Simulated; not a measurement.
# Ge2Mn2Sm, PBE +U: a self-consistent calculation at fixed positions

Program: an electronic-structure code (development build), plane waves with its own PAW datasets. The cell is a known structure type with other elements put in, at an estimated volume. It was generated, and needn't be a real material.

## Input

Lengths are in Å, energies in eV and positions fractional. Keys for the starting density, mixing and convergence are left out.

```yaml
crystal:
  lattice:
    - [0.0, 4.04306629, 0.0]
    - [4.04306629, 0.0, 0.0]
    - [2.02153314, 2.02153314, -5.41162858]
  atoms:
    - { symbol: Ge, position: [0.378, 0.378, 0.244] }
    - { symbol: Ge, position: [0.622, 0.622, 0.756] }
    - { symbol: Mn, position: [0.75, 0.25, 0.5] }
    - { symbol: Mn, position: [0.25, 0.75, 0.5] }
    - { symbol: Sm, position: [0.0, 0.0, 0.0] }
kpoints:
  mp_grid: { grid: [5, 5, 4], shift: [0.0, 0.0, 0.5] }
magnetization:
  spin_polarized: true
scf:
  occupations: { method: gaussian, width: 0.0862 }
hamiltonian:
  pseudopotentials: { kind: paw }
  xc: pbe
  hubbard:
    projectors: all-electron-ortho-atomic
    sites:
      - { species: Mn, l: d, u_eff: 1.81 }
      - { species: Sm, l: f, u_eff: 6.19 }
basis:
  ecutwfc: 420
```

## Result

- Free energy: -24630.9454 eV per cell, -4926.1891 eV per atom (its zero depends on the PAW datasets)
- Energy extrapolated to zero smearing: -24630.9424 eV per cell
- Valence electrons: 74
- k-points at the start of the run: 50 (the crystal's symmetry wasn't imposed)
- Spin: collinear
- Total spin moment of the cell: about 6.0 μB

Electrons near each atom are the smooth valence density's integral over a sphere (radii in Å: Ge 1.40, Mn 1.40, Sm 1.40). The spheres may overlap, only waves up to 11 Å⁻¹ are summed, and the values aren't ionic charges. The spin moments are the program's own, from other spheres that don't overlap.

| Atom | Electrons | Spin moment, μB |
|---|---|---|
| Ge 1 | 13.35 | -0.01 |
| Ge 2 | 13.35 | -0.01 |
| Mn 3 | 14.53 | 3.40 |
| Mn 4 | 14.52 | -3.44 |
| Sm 5 | 13.95 | 5.84 |

Long-wave Fourier components of the smooth valence density, as its integral over the cell times exp(-iG·r), in electrons:

| h k l | d, Å | Re | Im |
|---|---|---|---|
| 0 0 1 | 5.412 | -12.6 | 0.00 |
| 0 1 0 | 3.787 | -5.04 | 0.00 |
| 1 0 0 | 3.787 | -5.04 | 0.00 |
| 0 1 1 | 3.787 | -5.04 | 0.00 |
| 1 0 1 | 3.787 | -5.04 | 0.00 |
| 1 1 1 | 2.859 | 7.12 | 0.00 |
| 1 -1 0 | 2.859 | 7.12 | 0.00 |
| 0 0 2 | 2.706 | 9.01 | 0.00 |
| 0 1 -1 | 2.692 | 20.1 | 0.01 |
| 1 0 -1 | 2.692 | 20.1 | -0.01 |
| 0 1 2 | 2.692 | 20.1 | 0.00 |
| 1 0 2 | 2.692 | 20.1 | 0.00 |
| 1 1 0 | 2.528 | 26.4 | 0.00 |
| 1 -1 1 | 2.528 | 26.4 | 0.00 |

This state isn't known to be the ground state. An open f shell has many self-consistent states, and a run often ends in a higher one.
